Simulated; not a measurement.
# KDyS2, PBE with spin-orbit coupling: a self-consistent calculation at fixed positions

Program: an electronic-structure code (development build), plane waves with its own PAW datasets. The cell is strained, with displaced atoms. It was generated, and needn't be a real material.

## Input

Lengths are in Å, energies in eV and positions fractional. Keys for the starting density, mixing and convergence are left out.

```yaml
crystal:
  lattice:
    - [2.023345, 3.546538, -0.046441]
    - [-2.079505, 3.578962, 0.003354]
    - [-2.150909, 1.158767, 6.92275]
  atoms:
    - { symbol: K, position: [0.973377, 0.020631, 0.001779] }
    - { symbol: Dy, position: [0.471811, 0.955091, 0.5069], spin: 5, spin_axis: [0.49551, 0.86853, -0.01137] }
    - { symbol: S, position: [0.235277, 0.585615, 0.691265] }
    - { symbol: S, position: [0.755982, 0.491793, 0.334009] }
kpoints:
  mp_grid: { grid: [5, 5, 3], shift: [0.5, 0.5, 0.0] }
magnetization:
  noncollinear: true
  spin_orbit: true
scf:
  occupations: { method: fermi_dirac }
hamiltonian:
  pseudopotentials: { kind: paw_fr }
  xc: pbe
basis:
  ecutwfc: 420
```

## Result

- Free energy: -13965.6076 eV per cell, -3491.4019 eV per atom (its zero depends on the PAW datasets)
- Energy extrapolated to zero smearing: -13965.5338 eV per cell
- Valence electrons: 41
- k-points at the start of the run: 75
- Spin: spinor wavefunctions
- Total spin moment of the cell: about (-1.8, 4.5, 0.4) μB

Electrons near each atom are the smooth valence density's integral over a sphere (radii in Å: K 1.40, Dy 1.40, S 1.32). The spheres may overlap, only waves up to 11 Å⁻¹ are summed, and the values aren't ionic charges. The spin moments are the program's own, under a smooth weight round each atom that overlaps its neighbours', so an atom can show some of a neighbour's spin and they needn't add up to the total.

| Atom | Electrons | Spin moment (x, y, z), μB |
|---|---|---|
| K 1 | 7.85 | 0.00, 0.00, 0.00 |
| Dy 2 | 18.03 | -1.71, 4.25, 0.34 |
| S 3 | 5.51 | -0.02, 0.06, 0.00 |
| S 4 | 5.50 | -0.02, 0.05, 0.00 |

Long-wave Fourier components of the smooth valence density, as the integral over the cell of the density times exp(-iG·r), in electrons:

| h k l | d, Å | Re | Im |
|---|---|---|---|
| 0 0 1 | 6.903 | -14.6 | 1.05 |
| 0 1 1 | 3.536 | -6.78 | -4.47 |
| 1 1 0 | 3.518 | -5.12 | -6.31 |
| 1 0 0 | 3.464 | -7.50 | -1.47 |
| 0 0 2 | 3.451 | 15.2 | -0.65 |
| 1 0 -1 | 3.370 | 12.7 | 3.32 |
| 0 1 0 | 3.367 | 12.5 | 4.61 |
| 1 1 1 | 3.355 | 11.9 | 7.52 |
| 0 1 2 | 2.966 | 21.2 | -0.09 |
| 1 1 -1 | 2.952 | 19.9 | 5.62 |
| 1 0 1 | 2.879 | 21.3 | 2.14 |
| 1 0 -2 | 2.725 | -3.51 | -1.58 |
| 0 1 -1 | 2.688 | -3.57 | -4.76 |
| 1 1 2 | 2.684 | -3.78 | -5.19 |

This state isn't known to be the ground state. An open f shell has many self-consistent states, and a run often ends in a higher one.
